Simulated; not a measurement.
# TeYb, PBE with spin-orbit coupling: a self-consistent calculation at fixed positions

Program: an electronic-structure code (development build), plane waves with its own PAW datasets. The cell is strained, with displaced atoms. It was generated, and needn't be a real material.

## Input

Lengths are in Å, energies in eV and positions fractional. Keys for the starting density, mixing and convergence are left out.

```yaml
crystal:
  lattice:
    - [0.05249, 3.051886, 3.046594]
    - [3.11251, 0.00322, 3.095864]
    - [3.108622, 3.097268, 0.007108]
  atoms:
    - { symbol: Te, position: [0.998465, 0.991115, 0.016855] }
    - { symbol: Yb, position: [0.489746, 0.509505, 0.507828] }
kpoints:
  mp_grid: { grid: [5, 5, 5], shift: [0.5, 0.5, 0.5] }
magnetization:
  noncollinear: true
  spin_orbit: true
scf:
  occupations: { method: fermi_dirac }
hamiltonian:
  pseudopotentials: { kind: paw_fr }
  xc: pbe
basis:
  ecutwfc: 420
```

## Result

- Free energy: -20796.6340 eV per cell, -10398.3170 eV per atom (its zero depends on the PAW datasets)
- Energy extrapolated to zero smearing: -20796.5908 eV per cell
- Valence electrons: 40
- k-points at the start of the run: 63
- Spin: spinor wavefunctions, with every site's spin moment under 0.01 μB

Electrons near each atom are the smooth valence density's integral over a sphere (radii in Å: Te 1.40, Yb 1.40). The spheres may overlap, only waves up to 11 Å⁻¹ are summed, and the values aren't ionic charges.

| Atom | Electrons |
|---|---|
| Te 1 | 14.30 |
| Yb 2 | 22.06 |

Long-wave Fourier components of the smooth valence density, as the integral over the cell of the density times exp(-iG·r), in electrons:

| h k l | d, Å | Re | Im |
|---|---|---|---|
| 1 1 1 | 3.574 | -7.16 | 0.36 |
| 0 1 0 | 3.570 | -7.16 | 1.69 |
| 0 0 1 | 3.564 | -7.21 | -0.26 |
| 1 0 0 | 3.494 | -7.13 | -1.05 |
| 0 1 1 | 3.084 | 26.2 | -2.30 |
| 1 0 1 | 3.072 | 26.2 | -0.67 |
| 1 1 0 | 3.067 | 26.2 | 0.70 |
| 1 2 1 | 2.195 | 19.7 | -1.26 |
| 1 1 2 | 2.194 | 19.7 | -2.20 |
| 0 1 -1 | 2.186 | 19.6 | 0.94 |
| 1 -1 0 | 2.159 | 19.4 | 1.29 |
| 2 1 1 | 2.156 | 19.4 | 0.05 |
| 1 0 -1 | 2.155 | 19.3 | 2.22 |
| 1 2 2 | 1.873 | -5.60 | 1.20 |

This state isn't known to be the ground state.
